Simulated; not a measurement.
# Ge2Ag2Sm, PBE: a self-consistent calculation at fixed positions

Program: an electronic-structure code (development build), plane waves with its own PAW datasets. The cell is a known structure type with other elements put in, then strained and with its atoms displaced. It was generated, and needn't be a real material.

## Input

Lengths are in Å, energies in eV and positions fractional. Keys for the starting density, mixing and convergence are left out.

```yaml
crystal:
  lattice:
    - [0.022922, 4.450194, 0.089424]
    - [4.520987, 0.022922, 0.032741]
    - [2.232039, 2.127541, -5.404222]
  atoms:
    - { symbol: Ge, position: [0.376613, 0.409816, 0.236163] }
    - { symbol: Ge, position: [0.618313, 0.613843, 0.774496] }
    - { symbol: Ag, position: [0.766268, 0.242648, 0.506633] }
    - { symbol: Ag, position: [0.279712, 0.745096, 0.493061] }
    - { symbol: Sm, position: [0.016064, 0.979504, 0.98477] }
kpoints:
  mp_grid: { grid: [4, 4, 4], shift: [0.0, 0.5, 0.5] }
magnetization:
  spin_polarized: false
scf:
  occupations: { method: fermi_dirac }
  lower_state_search: "off"
hamiltonian:
  pseudopotentials: { kind: paw }
  xc: pbe
basis:
  ecutwfc: 420
```

## Result

- Free energy: -32012.8297 eV per cell, -6402.5659 eV per atom (its zero depends on the PAW datasets)
- Energy extrapolated to zero smearing: -32012.3951 eV per cell
- Valence electrons: 82
- k-points at the start of the run: 32
- Spin: not polarised

Electrons near each atom are the smooth valence density's integral over a sphere (radii in Å: Ge 1.40, Ag 1.40, Sm 1.40). The spheres may overlap, only waves up to 11 Å⁻¹ are summed, and the values aren't ionic charges.

| Atom | Electrons |
|---|---|
| Ge 1 | 12.98 |
| Ge 2 | 12.96 |
| Ag 3 | 18.12 |
| Ag 4 | 18.15 |
| Sm 5 | 13.60 |

Long-wave Fourier components of the smooth valence density, as its integral over the cell times exp(-iG·r), in electrons:

| h k l | d, Å | Re | Im |
|---|---|---|---|
| 0 0 1 | 5.462 | -17.5 | 1.10 |
| 0 1 0 | 4.198 | -6.80 | 2.82 |
| 1 0 0 | 4.178 | -6.58 | -1.20 |
| 0 1 1 | 4.156 | -3.61 | 4.23 |
| 1 0 1 | 4.063 | -6.31 | 0.25 |
| 1 1 1 | 3.186 | 2.71 | 2.07 |
| 1 -1 0 | 3.155 | 2.70 | 4.49 |
| 1 0 -1 | 2.874 | 21.4 | -1.38 |
| 0 1 -1 | 2.856 | 16.3 | -0.14 |
| 0 1 2 | 2.816 | 17.6 | 0.83 |
| 1 1 0 | 2.799 | 35.0 | -2.49 |
| 1 0 2 | 2.764 | 18.8 | 0.07 |
| 1 -1 -1 | 2.754 | 30.7 | -6.85 |
| 0 0 2 | 2.731 | 13.3 | 2.74 |

This state isn't known to be the ground state.
